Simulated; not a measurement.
# Co3TbGa2, PBE: a self-consistent calculation at fixed positions

Program: an electronic-structure code (development build), plane waves with its own PAW datasets. The cell matches entry 1524349 of the Crystallography Open Database, at 0.994 times its volume per atom.

## Input

Lengths are in Å, energies in eV and positions fractional. Keys for the starting density, mixing and convergence are left out.

```yaml
crystal:
  lattice:
    - [4.398333, 7.618134, 0.0]
    - [-4.398333, 7.618134, 0.0]
    - [0.0, 0.0, 4.055469]
  atoms:
    - { symbol: Co, position: [0.5, 0.5, 0.5] }
    - { symbol: Co, position: [0.5, 0.0, 0.5] }
    - { symbol: Co, position: [1.0, 0.5, 0.5] }
    - { symbol: Tb, position: [0.0, 0.0, 0.0] }
    - { symbol: Ga, position: [0.3333, 0.3334, 0.0] }
    - { symbol: Ga, position: [0.6666, 0.6667, 0.0] }
kpoints:
  mp_grid: { grid: [3, 3, 5], shift: [0.0, 0.0, 0.5] }
magnetization:
  spin_polarized: false
scf:
  occupations: { method: fermi_dirac }
  lower_state_search: "off"
hamiltonian:
  pseudopotentials: { kind: paw }
  xc: pbe
basis:
  ecutwfc: 420
```

## Result

- Free energy: -32869.0653 eV per cell, -5478.1775 eV per atom (its zero depends on the PAW datasets)
- Energy extrapolated to zero smearing: -32868.1387 eV per cell
- Valence electrons: 96
- k-points at the start of the run: 12
- Spin: not polarised

Electrons near each atom are the smooth valence density's integral over a sphere (radii in Å: Co 1.39, Tb 1.40, Ga 1.40). The spheres may overlap, only waves up to 11 Å⁻¹ are summed, and the values aren't ionic charges.

| Atom | Electrons |
|---|---|
| Co 1 | 15.80 |
| Co 2 | 15.80 |
| Co 3 | 15.80 |
| Tb 4 | 16.68 |
| Ga 5 | 11.50 |
| Ga 6 | 11.50 |

Long-wave Fourier components of the smooth valence density, as its integral over the cell times exp(-iG·r), in electrons:

| h k l | d, Å | Re | Im |
|---|---|---|---|
| 0 1 0 | 7.618 | -11.2 | 0.00 |
| 1 0 0 | 7.618 | -11.2 | 0.00 |
| 1 1 0 | 7.618 | -11.2 | 0.00 |
| 1 -1 0 | 4.398 | 21.2 | 0.01 |
| 1 2 0 | 4.398 | 21.2 | -0.01 |
| 2 1 0 | 4.398 | 21.2 | 0.01 |
| 0 0 1 | 4.056 | -8.16 | 0.00 |
| 0 2 0 | 3.809 | 45.1 | 0.01 |
| 2 0 0 | 3.809 | 45.1 | -0.01 |
| 2 2 0 | 3.809 | 45.1 | 0.00 |
| 0 1 1 | 3.580 | 16.7 | 0.00 |
| 0 1 -1 | 3.580 | 16.7 | 0.00 |
| 1 0 1 | 3.580 | 16.7 | 0.00 |
| 1 0 -1 | 3.580 | 16.7 | 0.00 |

This state isn't known to be the ground state.
